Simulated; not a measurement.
# Eu2O2I2, PBE: a self-consistent calculation at fixed positions

Program: an electronic-structure code (development build), plane waves with its own PAW datasets. The cell is a slab in vacuum. It was generated, and needn't be a real material.

## Input

Lengths are in Å, energies in eV and positions fractional. Keys for the starting density, mixing and convergence are left out.

```yaml
crystal:
  lattice:
    - [3.830715, 0.0, 0.0]
    - [0.041904, 3.969989, 0.0]
    - [0.0, 0.0, 23.02554284]
  atoms:
    - { symbol: Eu, position: [0.974151, 0.486217, 0.54561152] }
    - { symbol: Eu, position: [0.48487, 0.983226, 0.45562587] }
    - { symbol: O, position: [0.006747, 0.005212, 0.50096391] }
    - { symbol: O, position: [0.482369, 0.55091, 0.502281] }
    - { symbol: I, position: [0.017954, 0.512314, 0.36915525] }
    - { symbol: I, position: [0.498543, 0.057597, 0.63084475] }
kpoints:
  mp_grid: { grid: [5, 5, 1], shift: [0.0, 0.5, 0.0] }
magnetization:
  spin_polarized: true
scf:
  occupations: { method: fermi_dirac }
hamiltonian:
  pseudopotentials: { kind: paw }
  xc: pbe
efield:
  axis: 3
  dipole_correction: true
  amplitude: 0.226
basis:
  ecutwfc: 420
```

## Result

- Free energy: -33701.4774 eV per cell, -5616.9129 eV per atom (its zero depends on the PAW datasets)
- Energy extrapolated to zero smearing: -33701.3184 eV per cell
- Valence electrons: 80
- k-points at the start of the run: 13
- Spin: collinear
- Total spin moment of the cell: about 12.1 μB

Electrons near each atom are the smooth valence density's integral over a sphere (radii in Å: Eu 1.40, O 0.95, I 1.40). The spheres may overlap, only waves up to 11 Å⁻¹ are summed, and the values aren't ionic charges. The spin moments are the program's own, from other spheres that don't overlap.

| Atom | Electrons | Spin moment, μB |
|---|---|---|
| Eu 1 | 15.03 | 5.94 |
| Eu 2 | 15.11 | 5.84 |
| O 3 | 5.80 | -0.11 |
| O 4 | 5.82 | -0.11 |
| I 5 | 15.12 | -0.10 |
| I 6 | 15.12 | -0.12 |

Long-wave Fourier components of the smooth valence density, as the integral over the cell of the density times exp(-iG·r), in electrons:

| h k l | d, Å | Re | Im |
|---|---|---|---|
| 0 0 1 | 23.026 | -67.0 | 0.21 |
| 0 0 2 | 11.513 | 36.6 | -0.43 |
| 0 0 3 | 7.675 | -7.46 | 0.60 |
| 0 0 4 | 5.756 | -5.43 | -0.67 |
| 0 0 5 | 4.605 | 0.30 | 0.65 |
| 0 1 0 | 3.970 | -0.52 | -1.76 |
| 0 1 1 | 3.912 | 4.74 | 11.5 |
| 0 1 -1 | 3.912 | -4.26 | -10.2 |
| 0 0 6 | 3.838 | 12.5 | -0.56 |
| 1 0 0 | 3.830 | -0.14 | -1.49 |
| 1 0 1 | 3.779 | -1.59 | -10.3 |
| 1 0 -1 | 3.779 | 1.88 | 12.3 |
| 0 1 2 | 3.753 | -5.90 | -8.98 |
| 0 1 -2 | 3.753 | 6.71 | 12.7 |

This state isn't known to be the ground state.
